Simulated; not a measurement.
# Pb3Ca8, revPBE: a self-consistent calculation at fixed positions

Program: an electronic-structure code (development build), plane waves with its own PAW datasets. The cell is a known structure type with other elements put in, then strained and with its atoms displaced. It was generated, and needn't be a real material.

## Input

Lengths are in Å, energies in eV and positions fractional. Keys for the starting density, mixing and convergence are left out.

```yaml
crystal:
  lattice:
    - [5.713171, -0.028115, 0.009006]
    - [-2.880934, 5.006782, 0.057288]
    - [-2.844476, 1.838536, 12.824363]
  atoms:
    - { symbol: Pb, position: [0.989375, 0.996227, 0.000224] }
    - { symbol: Ca, position: [0.285468, 0.725335, 0.823709] }
    - { symbol: Ca, position: [0.716444, 0.272777, 0.185269] }
    - { symbol: Ca, position: [0.35286, 0.626102, 0.086944] }
    - { symbol: Ca, position: [0.657874, 0.379951, 0.907814] }
    - { symbol: Ca, position: [0.070383, 0.889141, 0.279908] }
    - { symbol: Ca, position: [0.913587, 0.098036, 0.722665] }
    - { symbol: Pb, position: [0.461671, 0.552122, 0.367356] }
    - { symbol: Pb, position: [0.533526, 0.459456, 0.631827] }
    - { symbol: Ca, position: [0.186425, 0.818326, 0.549736] }
    - { symbol: Ca, position: [0.817944, 0.169419, 0.463838] }
kpoints:
  mp_grid: { grid: [4, 4, 2], shift: [0.5, 0.5, 0.5] }
magnetization:
  spin_polarized: false
scf:
  occupations: { method: cold, width: 0.2147 }
  lower_state_search: "off"
hamiltonian:
  pseudopotentials: { kind: paw }
  xc: revpbe
basis:
  ecutwfc: 420
```

## Result

- Free energy: -50313.7406 eV per cell, -4573.9764 eV per atom (its zero depends on the PAW datasets)
- Energy extrapolated to zero smearing: -50313.7411 eV per cell
- Valence electrons: 122
- k-points at the start of the run: 16
- Spin: not polarised

Electrons near each atom are the smooth valence density's integral over a sphere (radii in Å: Pb 1.40, Ca 1.40). The spheres may overlap, only waves up to 11 Å⁻¹ are summed, and the values aren't ionic charges.

| Atom | Electrons |
|---|---|
| Pb 1 | 12.04 |
| Ca 2 | 8.42 |
| Ca 3 | 8.40 |
| Ca 4 | 8.40 |
| Ca 5 | 8.40 |
| Ca 6 | 8.40 |
| Ca 7 | 8.41 |
| Pb 8 | 12.03 |
| Pb 9 | 12.04 |
| Ca 10 | 8.42 |
| Ca 11 | 8.41 |

Long-wave Fourier components of the smooth valence density, as its integral over the cell times exp(-iG·r), in electrons:

| h k l | d, Å | Re | Im |
|---|---|---|---|
| 0 0 1 | 12.805 | -2.31 | 0.79 |
| 0 0 2 | 6.403 | 4.86 | -0.17 |
| 1 -1 -1 | 4.944 | -2.17 | -0.05 |
| 0 1 0 | 4.934 | -4.22 | 1.98 |
| 1 0 0 | 4.907 | -2.84 | 1.31 |
| 0 1 1 | 4.861 | 8.14 | 0.22 |
| 1 -1 0 | 4.809 | 9.62 | 2.21 |
| 1 0 -1 | 4.765 | 8.14 | 0.66 |
| 1 -1 -2 | 4.438 | 5.18 | 1.75 |
| 1 0 1 | 4.418 | 7.46 | 0.42 |
| 0 1 -1 | 4.385 | 3.52 | 0.08 |
| 0 0 3 | 4.268 | 8.61 | 2.22 |
| 0 1 2 | 4.234 | -0.21 | -0.03 |
| 1 -1 1 | 4.161 | -1.11 | -0.53 |

This state isn't known to be the ground state.
